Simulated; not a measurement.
# SH2, r2SCAN50: a self-consistent calculation at fixed positions

Program: an electronic-structure code (development build), plane waves with its own PAW datasets. The system is an isolated atom, molecule or cluster in a periodic box.

## Input

Lengths are in Å, energies in eV and positions fractional. Keys for the starting density, mixing and convergence are left out.

```yaml
crystal:
  lattice:
    - [13.073835, 0.0, 0.0]
    - [0.0, 12.312256, 0.0]
    - [0.0, 0.0, 12.50065]
  atoms:
    - { symbol: S, position: [0.498398139, 0.539897429, 0.518001327] }
    - { symbol: H, position: [0.566699403, 0.479856905, 0.453168475] }
    - { symbol: H, position: [0.433300597, 0.460102571, 0.546831525] }
kpoints:
  mp_grid: { grid: [1, 1, 1], shift: [0, 0, 0] }
magnetization:
  spin_polarized: false
scf:
  occupations: { method: gaussian, width: 0.0657 }
hamiltonian:
  pseudopotentials: { kind: paw }
  xc: r2scan50
basis:
  ecutwfc: 500
```

## Result

- Free energy: -937.5030 eV per cell, -312.5010 eV per atom (its zero depends on the PAW datasets)
- Valence electrons: 8
- k-points at the start of the run: 1
- Spin: not polarised

Electrons near each atom are the smooth valence density's integral over a sphere (radii in Å: S 1.32, H 0.66). The spheres may overlap, only waves up to 11 Å⁻¹ are summed, and the values aren't ionic charges.

| Atom | Electrons |
|---|---|
| S 1 | 5.56 |
| H 2 | 0.69 |
| H 3 | 0.75 |

Long-wave Fourier components of the smooth valence density, as its integral over the cell times exp(-iG·r), in electrons:

| h k l | d, Å | Re | Im |
|---|---|---|---|
| 1 0 0 | 13.074 | -7.54 | -0.06 |
| 0 0 1 | 12.501 | -7.52 | 0.67 |
| 0 1 0 | 12.312 | -7.42 | 1.15 |
| 1 0 1 | 9.035 | 7.22 | -0.57 |
| 1 0 -1 | 9.035 | 6.95 | 0.70 |
| 1 1 0 | 8.963 | 6.98 | -1.07 |
| 1 -1 0 | 8.963 | 7.00 | 1.16 |
| 0 1 1 | 8.772 | 6.86 | -1.69 |
| 0 1 -1 | 8.772 | 7.09 | -0.47 |
| 1 1 1 | 7.284 | -6.58 | 1.55 |
| 1 1 -1 | 7.284 | -6.54 | 0.46 |
| 1 -1 1 | 7.284 | -6.82 | -0.47 |
| 1 -1 -1 | 7.284 | -6.34 | -1.73 |
| 2 0 0 | 6.537 | 6.30 | 0.10 |

This state isn't known to be the ground state.
